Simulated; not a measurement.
# V2N2, PBE with spin-orbit coupling: a self-consistent calculation at fixed positions

Program: an electronic-structure code (development build), plane waves with its own PAW datasets. The cell is strained, with displaced atoms. It was generated, and needn't be a real material.

## Input

Lengths are in Å, energies in eV and positions fractional. Keys for the starting density, mixing and convergence are left out.

```yaml
crystal:
  lattice:
    - [-1.971968, 0.004168, 1.9742]
    - [1.974374, 0.002874, 1.976606]
    - [-0.001294, 3.969943, 0.007042]
  atoms:
    - { symbol: V, position: [0.969217, 0.99123, 0.500941], spin: 2, spin_axis: [-0.00033, 1.0, 0.00177] }
    - { symbol: V, position: [0.500778, 0.509023, 0.011648], spin: 2, spin_axis: [-0.00033, 1.0, 0.00177] }
    - { symbol: "N", position: [0.006842, 0.02394, 0.003654] }
    - { symbol: "N", position: [0.458255, 0.493768, 0.481243] }
kpoints:
  mp_grid: { grid: [6, 6, 5], shift: [0.0, 0.5, 0.5] }
magnetization:
  noncollinear: true
  spin_orbit: true
scf:
  occupations: { method: fermi_dirac }
hamiltonian:
  pseudopotentials: { kind: paw_fr }
  xc: pbe
basis:
  ecutwfc: 420
```

## Result

- Free energy: -6596.2673 eV per cell, -1649.0668 eV per atom (its zero depends on the PAW datasets)
- Energy extrapolated to zero smearing: -6596.2191 eV per cell
- Valence electrons: 36
- k-points at the start of the run: 180
- Spin: spinor wavefunctions, with every site's spin moment under 0.01 μB

Electrons near each atom are the smooth valence density's integral over a sphere (radii in Å: V 1.40, N 1.02). The spheres may overlap, only waves up to 11 Å⁻¹ are summed, and the values aren't ionic charges.

| Atom | Electrons |
|---|---|
| V 1 | 13.77 |
| V 2 | 13.84 |
| N 3 | 5.28 |
| N 4 | 5.30 |

Long-wave Fourier components of the smooth valence density, as its integral over the cell times exp(-iG·r), in electrons:

| h k l | d, Å | Re | Im |
|---|---|---|---|
| 0 0 1 | 3.970 | 0.00 | -1.24 |
| 0 1 0 | 2.794 | -0.03 | 0.28 |
| 1 0 0 | 2.790 | -0.04 | 0.59 |
| 0 1 1 | 2.287 | -8.07 | 0.50 |
| 1 0 1 | 2.286 | -8.12 | 0.09 |
| 0 1 -1 | 2.283 | -8.06 | -1.07 |
| 1 0 -1 | 2.280 | -7.91 | -1.45 |
| 0 0 2 | 1.985 | 15.3 | -0.49 |
| 1 1 0 | 1.975 | 15.0 | 1.25 |
| 1 -1 0 | 1.973 | 15.2 | 1.74 |
| 1 1 1 | 1.771 | 0.21 | -2.89 |
| 1 -1 1 | 1.767 | 0.14 | -1.19 |
| 1 -1 -1 | 1.766 | 0.00 | -0.03 |
| 1 1 -1 | 1.766 | 0.15 | -1.73 |

This state isn't known to be the ground state.
